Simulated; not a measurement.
# Pr2Ag2Ba2Zn2Se2O2, a composed functional +U: a self-consistent calculation at fixed positions

Program: an electronic-structure code (development build), plane waves with its own PAW datasets. The cell is a stack of two films. It was generated, and needn't be a real material.

## Input

Lengths are in Å, energies in eV and positions fractional. Keys for the starting density, mixing and convergence are left out.

```yaml
crystal:
  lattice:
    - [3.996469, 0.027901, -0.070152]
    - [0.04133, 5.768185, 0.000231]
    - [-0.222594, 0.000495, 12.678881]
  symmetry: { detect: false, time_reversal: true }
  atoms:
    - { symbol: Pr, position: [0.192798, 0.667069, 0.103713] }
    - { symbol: Pr, position: [0.18223, 0.101215, 0.3077] }
    - { symbol: Ag, position: [0.660514, 0.126182, 0.102385] }
    - { symbol: Ag, position: [0.668506, 0.638496, 0.275108] }
    - { symbol: Ba, position: [0.564251, 0.204419, 0.84073] }
    - { symbol: Ba, position: [0.555928, 0.705745, 0.576196] }
    - { symbol: Zn, position: [0.068726, 0.196826, 0.576176] }
    - { symbol: Zn, position: [0.073614, 0.721359, 0.812221] }
    - { symbol: Se, position: [0.613584, 0.203589, 0.455043] }
    - { symbol: Se, position: [0.583253, 0.671657, 0.922764] }
    - { symbol: O, position: [0.106794, 0.93115, 0.686122] }
    - { symbol: O, position: [0.064523, 0.402876, 0.708878] }
kpoints:
  mp_grid: { grid: [5, 3, 2], shift: [0.0, 0.5, 0.0] }
magnetization:
  spin_polarized: false
scf:
  occupations: { method: fermi_dirac }
hamiltonian:
  pseudopotentials: { kind: paw }
  xc: { exchange: r2scan, correlation: pbe }
  hubbard:
    projectors: all-electron-ortho-atomic
    sites: [{ species: Pr, l: f, u_eff: 6.03 }]
basis:
  ecutwfc: 500
```

## Result

- Free energy: -59775.6299 eV per cell, -4981.3025 eV per atom (its zero depends on the PAW datasets)
- Energy extrapolated to zero smearing: -59775.5567 eV per cell
- Valence electrons: 152
- k-points at the start of the run: 16
- Spin: not polarised

Electrons near each atom are the smooth valence density's integral over a sphere (radii in Å: Pr 1.40, Ag 1.40, Ba 1.40, Zn 1.40, Se 1.40, O 0.95). The spheres may overlap, only waves up to 11 Å⁻¹ are summed, and the values aren't ionic charges.

| Atom | Electrons |
|---|---|
| Pr 1 | 10.35 |
| Pr 2 | 10.39 |
| Ag 3 | 18.00 |
| Ag 4 | 18.07 |
| Ba 5 | 7.40 |
| Ba 6 | 7.37 |
| Zn 7 | 11.37 |
| Zn 8 | 11.34 |
| Se 9 | 15.33 |
| Se 10 | 15.30 |
| O 11 | 5.65 |
| O 12 | 5.59 |

Eigenvalues of the Hubbard occupation matrices (for one spin):

- Pr 1 4f: 0.00 0.00 0.00 0.01 0.01 0.01 0.99
- Pr 2 4f: 0.00 0.00 0.00 0.01 0.01 0.01 0.99

Long-wave Fourier components of the smooth valence density, as its integral over the cell times exp(-iG·r), in electrons:

| h k l | d, Å | Re | Im |
|---|---|---|---|
| 0 0 1 | 12.673 | 3.19 | -5.99 |
| 0 0 2 | 6.337 | -5.45 | -2.09 |
| 0 1 0 | 5.768 | 3.52 | 2.03 |
| 0 1 1 | 5.250 | -12.9 | 20.1 |
| 0 1 -1 | 5.249 | -1.20 | 28.2 |
| 0 1 2 | 4.266 | -3.83 | -29.6 |
| 0 1 -2 | 4.264 | 20.4 | -7.80 |
| 0 0 3 | 4.224 | -9.16 | 5.06 |
| 1 0 0 | 3.994 | -13.6 | 16.4 |
| 1 0 -1 | 3.849 | -27.4 | -13.4 |
| 1 0 1 | 3.772 | 7.00 | 24.7 |
| 1 0 -2 | 3.434 | -11.5 | 24.2 |
| 0 1 3 | 3.409 | -26.6 | -7.97 |
| 0 1 -3 | 3.407 | 20.3 | 23.7 |

This state isn't known to be the ground state.
